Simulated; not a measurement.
# Ag, a composed functional: a self-consistent calculation at fixed positions

Program: an electronic-structure code (development build), plane waves with its own PAW datasets. The system is an isolated atom, molecule or cluster in a periodic box.

## Input

Lengths are in Å, energies in eV and positions fractional. Keys for the starting density, mixing and convergence are left out.

```yaml
crystal:
  lattice:
    - [9.065064, 0.0, 0.0]
    - [0.0, 8.791368, 0.0]
    - [0.0, 0.0, 8.765401]
  atoms:
    - { symbol: Ag, position: [0.5, 0.5, 0.5], spin: 1.0 }
kpoints:
  mp_grid: { grid: [1, 1, 1], shift: [0.0, 0.0, 0.0] }
magnetization:
  spin_polarized: true
scf:
  occupations: { method: fermi_dirac, width: 0.0248 }
hamiltonian:
  pseudopotentials: { kind: paw }
  xc: { exchange: { b88: 0.21, rpw86: 0.79 }, correlation: pbe }
basis:
  ecutwfc: 420
```

## Result

- Free energy: -7628.4595 eV per cell, -7628.4595 eV per atom (its zero depends on the PAW datasets)
- Energy extrapolated to zero smearing: -7628.4595 eV per cell
- Valence electrons: 19
- k-points at the start of the run: 1
- Spin: collinear
- Total spin moment of the cell: about 1.0 μB

Electrons near each atom are the smooth valence density's integral over a sphere (radii in Å: Ag 1.40). The spheres may overlap, only waves up to 11 Å⁻¹ are summed, and the values aren't ionic charges. The spin moments are the program's own, from other spheres that don't overlap.

| Atom | Electrons | Spin moment, μB |
|---|---|---|
| Ag 1 | 17.78 | 0.99 |

Long-wave Fourier components of the smooth valence density, as its integral over the cell times exp(-iG·r), in electrons:

| h k l | d, Å | Re | Im |
|---|---|---|---|
| 1 0 0 | 9.065 | -18.0 | 0.00 |
| 0 1 0 | 8.791 | -18.0 | 0.00 |
| 0 0 1 | 8.765 | -18.0 | 0.00 |
| 1 1 0 | 6.311 | 17.1 | 0.00 |
| 1 -1 0 | 6.311 | 17.1 | 0.00 |
| 1 0 1 | 6.301 | 17.1 | 0.00 |
| 1 0 -1 | 6.301 | 17.1 | 0.00 |
| 0 1 1 | 6.207 | 17.1 | 0.00 |
| 0 1 -1 | 6.207 | 17.1 | 0.00 |
| 1 1 1 | 5.122 | -16.3 | 0.00 |
| 1 1 -1 | 5.122 | -16.3 | 0.00 |
| 1 -1 1 | 5.122 | -16.3 | 0.00 |
| 1 -1 -1 | 5.122 | -16.3 | 0.00 |
| 2 0 0 | 4.532 | 15.7 | 0.00 |

This state isn't known to be the ground state.
